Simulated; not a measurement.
# PdSr2O3, B3LYP: a self-consistent calculation at fixed positions

Program: an electronic-structure code (development build), plane waves with its own PAW datasets. The cell is strained, with displaced atoms. It was generated, and needn't be a real material.

## Input

Lengths are in Å, energies in eV and positions fractional. Keys for the starting density, mixing and convergence are left out.

```yaml
crystal:
  lattice:
    - [-0.033624, 4.014411, -0.038322]
    - [3.684419, -0.029841, -0.015419]
    - [1.85341, 2.054073, -6.564412]
  atoms:
    - { symbol: Pd, position: [0.49121, 0.010373, 0.989789], spin: 1.0 }
    - { symbol: Sr, position: [0.152575, 0.634948, 0.700986] }
    - { symbol: Sr, position: [0.896542, 0.334239, 0.299871] }
    - { symbol: O, position: [0.337457, 0.820766, 0.32168] }
    - { symbol: O, position: [0.674178, 0.164721, 0.685506] }
    - { symbol: O, position: [0.996254, 0.014526, 0.980732] }
kpoints:
  mp_grid: { grid: [3, 3, 2], shift: [0, 0, 0] }
magnetization:
  spin_polarized: true
scf:
  occupations: { method: fermi_dirac }
hamiltonian:
  pseudopotentials: { kind: paw }
  xc: b3lyp
basis:
  ecutwfc: 420
```

## Result

The hybrid ran on the mesh above. Its free energy and density were then corrected to a 5×5×3 mesh, by adding the change that a BLYP run showed between the two meshes.

- Free energy: -15811.0730 eV per cell, -2635.1788 eV per atom (its zero depends on the PAW datasets)
- Valence electrons: 56
- k-points at the start of the run: 10
- Spin: collinear, with every site's spin moment under 0.01 μB

Electrons near each atom are the smooth valence density's integral over a sphere (radii in Å: Pd 1.40, Sr 1.40, O 0.95). The spheres may overlap, only waves up to 11 Å⁻¹ are summed, and the values aren't ionic charges.

| Atom | Electrons |
|---|---|
| Pd 1 | 17.57 |
| Sr 2 | 8.08 |
| Sr 3 | 8.04 |
| O 4 | 5.64 |
| O 5 | 5.68 |
| O 6 | 5.73 |

Long-wave Fourier components of the smooth valence density, as the integral over the cell of the density times exp(-iG·r), in electrons:

| h k l | d, Å | Re | Im |
|---|---|---|---|
| 0 0 1 | 6.537 | 12.1 | 1.86 |
| 1 0 1 | 3.857 | -8.88 | -1.36 |
| 1 0 0 | 3.816 | -5.28 | -1.76 |
| 0 1 1 | 3.554 | 17.4 | -0.38 |
| 0 1 0 | 3.538 | 16.0 | -1.68 |
| 0 0 2 | 3.268 | 2.18 | 3.04 |
| 1 0 2 | 2.981 | -7.02 | -0.19 |
| 1 0 -1 | 2.924 | -5.97 | 0.74 |
| 0 1 2 | 2.825 | 14.8 | 2.07 |
| 0 1 -1 | 2.801 | 14.4 | -2.09 |
| 1 -1 0 | 2.737 | -22.9 | 1.94 |
| 1 1 1 | 2.692 | -22.7 | 0.24 |
| 1 -1 1 | 2.530 | 0.80 | -2.05 |
| 1 -1 -1 | 2.518 | -1.45 | -1.08 |

This state isn't known to be the ground state.
